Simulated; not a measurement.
# Tm2SO2, r2SCAN: a self-consistent calculation at fixed positions

Program: an electronic-structure code (development build), plane waves with its own PAW datasets. The cell is strained, with displaced atoms. It was generated, and needn't be a real material.

## Input

Lengths are in Å, energies in eV and positions fractional. Keys for the starting density, mixing and convergence are left out.

```yaml
crystal:
  lattice:
    - [3.739613, 0.004937, 0.009088]
    - [-1.865531, 3.293146, 0.026053]
    - [0.015857, 0.061647, 6.470473]
  atoms:
    - { symbol: Tm, position: [0.261352, 0.61265, 0.294506] }
    - { symbol: Tm, position: [0.662207, 0.390907, 0.713552] }
    - { symbol: S, position: [0.049371, 0.107074, 0.022938] }
    - { symbol: O, position: [0.298628, 0.639686, 0.627288] }
    - { symbol: O, position: [0.675121, 0.290857, 0.367423] }
kpoints:
  mp_grid: { grid: [6, 6, 3], shift: [0.0, 0.5, 0.0] }
magnetization:
  spin_polarized: false
scf:
  occupations: { method: fermi_dirac }
  lower_state_search: standard
hamiltonian:
  pseudopotentials: { kind: paw }
  xc: r2scan
basis:
  ecutwfc: 500
```

## Result

- Free energy: -27895.4440 eV per cell, -5579.0888 eV per atom (its zero depends on the PAW datasets)
- Energy extrapolated to zero smearing: -27895.1507 eV per cell
- Valence electrons: 64
- k-points at the start of the run: 54
- Spin: not polarised

Electrons near each atom are the smooth valence density's integral over a sphere (radii in Å: Tm 1.40, S 1.32, O 0.95). The spheres may overlap, only waves up to 11 Å⁻¹ are summed, and the values aren't ionic charges.

| Atom | Electrons |
|---|---|
| Tm 1 | 21.26 |
| Tm 2 | 21.04 |
| S 3 | 5.45 |
| O 4 | 5.80 |
| O 5 | 5.78 |

Long-wave Fourier components of the smooth valence density, as its integral over the cell times exp(-iG·r), in electrons:

| h k l | d, Å | Re | Im |
|---|---|---|---|
| 0 0 1 | 6.470 | -13.1 | -0.63 |
| 0 1 0 | 3.295 | -27.3 | -2.67 |
| 1 0 0 | 3.256 | -10.5 | -3.65 |
| 1 -1 0 | 3.249 | -15.3 | -1.10 |
| 0 0 2 | 3.235 | -26.2 | 0.56 |
| 0 1 1 | 2.959 | 24.2 | -3.57 |
| 1 0 1 | 2.924 | -14.8 | -5.91 |
| 0 1 -1 | 2.914 | -2.55 | 0.26 |
| 1 -1 -1 | 2.909 | -12.7 | -6.88 |
| 1 -1 1 | 2.897 | 31.3 | 7.48 |
| 1 0 -1 | 2.893 | 28.4 | 7.37 |
| 0 1 2 | 2.330 | 16.8 | -0.01 |
| 1 0 2 | 2.311 | 13.5 | 2.02 |
| 1 -1 -2 | 2.298 | 15.4 | 7.83 |

This state isn't known to be the ground state.
